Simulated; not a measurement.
# Br6Ru4La2, PBE with spin-orbit coupling: a self-consistent calculation at fixed positions

Program: an electronic-structure code (development build), plane waves with its own PAW datasets. The cell is a known structure type with other elements put in, at an estimated volume. It was generated, and needn't be a real material.

## Input

Lengths are in Å, energies in eV and positions fractional. Keys for the starting density, mixing and convergence are left out.

```yaml
crystal:
  lattice:
    - [5.961284, 4.590652, 0.0]
    - [5.961284, -4.590652, 0.0]
    - [0.0, 0.0, -6.020938]
  atoms:
    - { symbol: Br, position: [0.4758, 0.9178, 0.75] }
    - { symbol: Br, position: [0.5242, 0.0822, 0.25] }
    - { symbol: Br, position: [0.9178, 0.4758, 0.25] }
    - { symbol: Br, position: [0.0822, 0.5242, 0.75] }
    - { symbol: Ru, position: [0.2003, 0.2003, 0.0] }
    - { symbol: Ru, position: [0.7997, 0.7997, 0.5] }
    - { symbol: Ru, position: [0.7997, 0.7997, 0.0] }
    - { symbol: Ru, position: [0.2003, 0.2003, 0.5] }
    - { symbol: Br, position: [0.0601, 0.9399, 0.75] }
    - { symbol: Br, position: [0.9399, 0.0601, 0.25] }
    - { symbol: La, position: [0.6538, 0.3462, 0.75] }
    - { symbol: La, position: [0.3462, 0.6538, 0.25] }
kpoints:
  mp_grid: { grid: [3, 3, 3], shift: [0.5, 0.5, 0.0] }
magnetization:
  noncollinear: true
  spin_orbit: true
scf:
  occupations: { method: fermi_dirac }
hamiltonian:
  pseudopotentials: { kind: paw_fr }
  xc: pbe
basis:
  ecutwfc: 420
```

## Result

- Free energy: -52726.5766 eV per cell, -4393.8814 eV per atom (its zero depends on the PAW datasets)
- Energy extrapolated to zero smearing: -52726.2005 eV per cell
- Valence electrons: 128
- k-points at the start of the run: 8
- Spin: spinor wavefunctions, with every site's spin moment under 0.01 μB

Electrons near each atom are the smooth valence density's integral over a sphere (radii in Å: Br 1.40, Ru 1.40, La 1.40). The spheres may overlap, only waves up to 11 Å⁻¹ are summed, and the values aren't ionic charges.

| Atom | Electrons |
|---|---|
| Br 1 | 6.02 |
| Br 2 | 6.02 |
| Br 3 | 6.02 |
| Br 4 | 6.02 |
| Ru 5 | 14.70 |
| Ru 6 | 14.70 |
| Ru 7 | 14.70 |
| Ru 8 | 14.70 |
| Br 9 | 6.06 |
| Br 10 | 6.06 |
| La 11 | 8.03 |
| La 12 | 8.03 |

Long-wave Fourier components of the smooth valence density, as its integral over the cell times exp(-iG·r), in electrons:

| h k l | d, Å | Re | Im |
|---|---|---|---|
| 0 1 0 | 7.274 | 17.6 | 0.00 |
| 1 0 0 | 7.274 | 17.6 | 0.00 |
| 1 1 0 | 5.961 | -35.7 | 0.00 |
| 0 1 1 | 4.638 | 1.18 | 0.00 |
| 0 1 -1 | 4.638 | -1.18 | 0.00 |
| 1 0 1 | 4.638 | -1.18 | 0.00 |
| 1 0 -1 | 4.638 | 1.18 | 0.00 |
| 1 -1 0 | 4.591 | 35.6 | 0.00 |
| 1 -1 1 | 3.651 | 9.53 | 0.00 |
| 1 -1 -1 | 3.651 | -9.53 | 0.00 |
| 1 2 0 | 3.647 | -32.4 | 0.00 |
| 2 1 0 | 3.647 | -32.4 | 0.00 |
| 0 2 0 | 3.637 | -23.4 | 0.00 |
| 2 0 0 | 3.637 | -23.4 | 0.00 |

A later search on this cell and these settings reached a state 52 meV per atom lower, so the state above isn't the ground state.
